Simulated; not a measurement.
# Co, PBE: a self-consistent calculation at fixed positions

Program: an electronic-structure code (development build), plane waves with its own PAW datasets. The system is an isolated atom, molecule or cluster in a periodic box.

## Input

Lengths are in Å, energies in eV and positions fractional. Keys for the starting density, mixing and convergence are left out.

```yaml
crystal:
  lattice:
    - [6.984434, 0.0, 0.0]
    - [0.0, 6.553512, 0.0]
    - [0.0, 0.0, 7.746796]
  atoms:
    - { symbol: Co, position: [0.171057, 0.07291, 0.632713] }
kpoints:
  mp_grid: { grid: [1, 1, 1], shift: [0.0, 0.0, 0.0] }
magnetization:
  spin_polarized: false
scf:
  occupations: { method: fermi_dirac }
  lower_state_search: "off"
hamiltonian:
  pseudopotentials: { kind: paw }
  xc: pbe
basis:
  ecutwfc: 420
```

## Result

- Free energy: -5119.8538 eV per cell, -5119.8538 eV per atom (its zero depends on the PAW datasets)
- Energy extrapolated to zero smearing: -5119.5270 eV per cell
- Valence electrons: 17
- k-points at the start of the run: 1
- Spin: not polarised

Electrons near each atom are the smooth valence density's integral over a sphere (radii in Å: Co 1.39). The spheres may overlap, only waves up to 11 Å⁻¹ are summed, and the values aren't ionic charges.

| Atom | Electrons |
|---|---|
| Co 1 | 15.74 |

Long-wave Fourier components of the smooth valence density, as its integral over the cell times exp(-iG·r), in electrons:

| h k l | d, Å | Re | Im |
|---|---|---|---|
| 0 0 1 | 7.747 | -10.8 | 11.9 |
| 1 0 0 | 6.984 | 7.53 | -13.9 |
| 0 1 0 | 6.553 | 14.1 | -6.93 |
| 1 0 1 | 5.187 | 4.99 | 14.2 |
| 1 0 -1 | 5.187 | -14.6 | 3.59 |
| 0 1 1 | 5.003 | -4.11 | 14.3 |
| 0 1 -1 | 5.003 | -13.9 | -5.48 |
| 1 1 0 | 4.779 | 0.56 | -14.8 |
| 1 -1 0 | 4.779 | 12.0 | -8.54 |
| 1 1 1 | 4.067 | 10.1 | 9.89 |
| 1 1 -1 | 4.067 | -10.8 | 9.10 |
| 1 -1 1 | 4.067 | -1.70 | 14.0 |
| 1 -1 -1 | 4.067 | -13.8 | -3.05 |
| 0 0 2 | 3.873 | -1.35 | -13.9 |

This state isn't known to be the ground state.
